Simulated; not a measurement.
# AuLi2Sb, PBE: a self-consistent calculation at fixed positions

Program: an electronic-structure code (development build), plane waves with its own PAW datasets. The cell is strained, with displaced atoms. It was generated, and needn't be a real material.

## Input

Lengths are in Å, energies in eV and positions fractional. Keys for the starting density, mixing and convergence are left out.

```yaml
crystal:
  lattice:
    - [0.086437, 3.385912, 3.29831]
    - [3.202317, 0.127984, 3.256762]
    - [3.322255, 3.464301, 0.008047]
  atoms:
    - { symbol: Au, position: [0.655347, 0.819531, 0.745708] }
    - { symbol: Li, position: [0.563797, 0.49619, 0.507263] }
    - { symbol: Sb, position: [0.011366, 0.988143, 0.974467] }
    - { symbol: Li, position: [0.325053, 0.252753, 0.214808] }
kpoints:
  mp_grid: { grid: [5, 5, 5], shift: [0.5, 0.5, 0.0] }
magnetization:
  spin_polarized: false
scf:
  occupations: { method: fermi_dirac }
  lower_state_search: "off"
hamiltonian:
  pseudopotentials: { kind: paw }
  xc: pbe
basis:
  ecutwfc: 420
```

## Result

- Free energy: -20044.7178 eV per cell, -5011.1794 eV per atom (its zero depends on the PAW datasets)
- Energy extrapolated to zero smearing: -20044.7135 eV per cell
- Valence electrons: 40
- k-points at the start of the run: 63
- Spin: not polarised

Electrons near each atom are the smooth valence density's integral over a sphere (radii in Å: Au 1.40, Li 1.40, Sb 1.40). The spheres may overlap, only waves up to 11 Å⁻¹ are summed, and the values aren't ionic charges.

| Atom | Electrons |
|---|---|
| Au 1 | 17.99 |
| Li 2 | 2.79 |
| Sb 3 | 13.31 |
| Li 4 | 2.81 |

Long-wave Fourier components of the smooth valence density, as the integral over the cell of the density times exp(-iG·r), in electrons:

| h k l | d, Å | Re | Im |
|---|---|---|---|
| 1 1 1 | 3.874 | 11.8 | -9.18 |
| 0 0 1 | 3.863 | 8.51 | 13.8 |
| 1 0 0 | 3.742 | -0.19 | 9.69 |
| 0 1 0 | 3.679 | 14.0 | 11.0 |
| 1 0 1 | 3.356 | -0.87 | -7.00 |
| 1 1 0 | 3.273 | -2.81 | -1.72 |
| 0 1 1 | 3.214 | -2.19 | 6.72 |
| 1 1 2 | 2.398 | 18.8 | 3.37 |
| 2 1 1 | 2.361 | 15.6 | 4.75 |
| 0 1 -1 | 2.325 | 17.9 | -4.80 |
| 1 0 -1 | 2.306 | 16.7 | 1.60 |
| 1 2 1 | 2.281 | 17.8 | -1.62 |
| 1 -1 0 | 2.252 | 13.7 | 4.95 |
| 2 1 2 | 2.054 | -1.20 | 6.39 |

This state isn't known to be the ground state.
